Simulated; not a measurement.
# Au3Pr3In3, PBE: a self-consistent calculation at fixed positions

Program: an electronic-structure code (development build), plane waves with its own PAW datasets. The cell is strained, with displaced atoms. It was generated, and needn't be a real material.

## Input

Lengths are in Å, energies in eV and positions fractional. Keys for the starting density, mixing and convergence are left out.

```yaml
crystal:
  lattice:
    - [7.682113, 0.092311, 0.120476]
    - [-3.761113, 6.657273, -0.049687]
    - [0.065636, 0.006638, 4.222752]
  atoms:
    - { symbol: Au, position: [0.331024, 0.678797, 0.936395] }
    - { symbol: Au, position: [0.680141, 0.302832, 0.964162] }
    - { symbol: Au, position: [0.007696, 0.004526, 0.509744] }
    - { symbol: Pr, position: [0.574378, 0.979946, 0.477952] }
    - { symbol: Pr, position: [0.461882, 0.427152, 0.468497] }
    - { symbol: Pr, position: [0.039321, 0.570841, 0.550625] }
    - { symbol: In, position: [0.182748, 0.99223, 0.979498] }
    - { symbol: In, position: [0.841761, 0.787851, 0.981237] }
    - { symbol: In, position: [0.98718, 0.25517, 0.055372] }
kpoints:
  mp_grid: { grid: [3, 3, 4], shift: [0.0, 0.5, 0.5] }
magnetization:
  spin_polarized: false
scf:
  occupations: { method: fermi_dirac }
  lower_state_search: "off"
hamiltonian:
  pseudopotentials: { kind: paw }
  xc: pbe
basis:
  ecutwfc: 420
```

## Result

- Free energy: -77045.4324 eV per cell, -8560.6036 eV per atom (its zero depends on the PAW datasets)
- Energy extrapolated to zero smearing: -77044.7221 eV per cell
- Valence electrons: 135
- k-points at the start of the run: 18
- Spin: not polarised

Electrons near each atom are the smooth valence density's integral over a sphere (radii in Å: Au 1.40, Pr 1.40, In 1.40). The spheres may overlap, only waves up to 11 Å⁻¹ are summed, and the values aren't ionic charges.

| Atom | Electrons |
|---|---|
| Au 1 | 18.00 |
| Au 2 | 17.96 |
| Au 3 | 18.20 |
| Pr 4 | 10.43 |
| Pr 5 | 10.35 |
| Pr 6 | 10.56 |
| In 7 | 11.92 |
| In 8 | 11.87 |
| In 9 | 11.67 |

Long-wave Fourier components of the smooth valence density, as its integral over the cell times exp(-iG·r), in electrons:

| h k l | d, Å | Re | Im |
|---|---|---|---|
| 1 0 0 | 6.732 | 14.3 | -0.53 |
| 0 1 0 | 6.702 | 9.24 | 0.24 |
| 1 -1 0 | 6.595 | -0.30 | 0.19 |
| 0 0 1 | 4.221 | 17.6 | 8.92 |
| 1 1 0 | 3.902 | 33.3 | 1.14 |
| 2 -1 0 | 3.839 | 28.8 | -2.74 |
| 1 -2 0 | 3.822 | 27.8 | -8.83 |
| 1 0 1 | 3.623 | 0.74 | 1.25 |
| 1 -1 1 | 3.597 | -11.2 | -8.03 |
| 0 1 1 | 3.576 | -14.7 | -3.54 |
| 0 1 -1 | 3.568 | -0.10 | 1.80 |
| 1 0 -1 | 3.531 | -5.20 | 2.52 |
| 1 -1 -1 | 3.515 | -16.7 | 2.65 |
| 2 0 0 | 3.366 | 12.4 | -2.83 |

This state isn't known to be the ground state.
